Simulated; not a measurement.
# AlNi2, a composed functional: a self-consistent calculation at fixed positions

Program: an electronic-structure code (development build), plane waves with its own PAW datasets. The cell is a known structure type with other elements put in, at an estimated volume. It was generated, and needn't be a real material.

## Input

Lengths are in Å, energies in eV and positions fractional. Keys for the starting density, mixing and convergence are left out.

```yaml
crystal:
  lattice:
    - [0.0, 0.0, 3.682802]
    - [2.585017, 0.0, 0.0]
    - [1.292508, 3.874703, -1.841401]
  atoms:
    - { symbol: Al, position: [0.0, 0.0, 0.0] }
    - { symbol: Ni, position: [0.353, 0.647, 0.706] }
    - { symbol: Ni, position: [0.647, 0.353, 0.294] }
kpoints:
  mp_grid: { grid: [4, 5, 3], shift: [0, 0, 0] }
magnetization:
  spin_polarized: false
scf:
  occupations: { method: fermi_dirac }
hamiltonian:
  pseudopotentials: { kind: paw }
  xc:
    exchange: hjs_pbesol
    correlation: pbesol
    exx: { coeff: 0.216, omega: 0.228 }
basis:
  ecutwfc: 420
```

## Result

The hybrid ran on the mesh above. Its free energy and density were then corrected to a 5×7×5 mesh, by adding the change that a PBEsol run showed between the two meshes.

- Free energy: -12152.7493 eV per cell, -4050.9164 eV per atom (its zero depends on the PAW datasets)
- Valence electrons: 39
- k-points at the start of the run: 31
- Spin: not polarised

Electrons near each atom are the smooth valence density's integral over a sphere (radii in Å: Al 1.40, Ni 1.38). The spheres may overlap, only waves up to 11 Å⁻¹ are summed, and the values aren't ionic charges.

| Atom | Electrons |
|---|---|
| Al 1 | 2.51 |
| Ni 2 | 17.85 |
| Ni 3 | 17.85 |

Long-wave Fourier components of the smooth valence density, as its integral over the cell times exp(-iG·r), in electrons:

| h k l | d, Å | Re | Im |
|---|---|---|---|
| 0 0 1 | 3.875 | -7.12 | 0.00 |
| 1 0 0 | 3.326 | -16.6 | 0.00 |
| 1 0 -1 | 3.326 | -16.6 | 0.00 |
| 0 1 0 | 2.452 | -14.6 | 0.00 |
| 0 1 1 | 2.452 | -14.7 | 0.00 |
| 1 1 0 | 2.116 | 21.9 | 0.00 |
| 1 -1 -1 | 2.116 | 21.9 | 0.00 |
| 1 0 1 | 2.115 | 20.4 | 0.00 |
| 1 0 -2 | 2.115 | 20.4 | 0.00 |
| 0 0 2 | 1.937 | -17.5 | 0.00 |
| 1 1 1 | 1.857 | -5.49 | 0.00 |
| 1 1 -1 | 1.857 | -5.50 | 0.00 |
| 1 -1 -2 | 1.857 | -5.49 | 0.00 |
| 1 -1 0 | 1.857 | -5.50 | 0.00 |

This state isn't known to be the ground state.
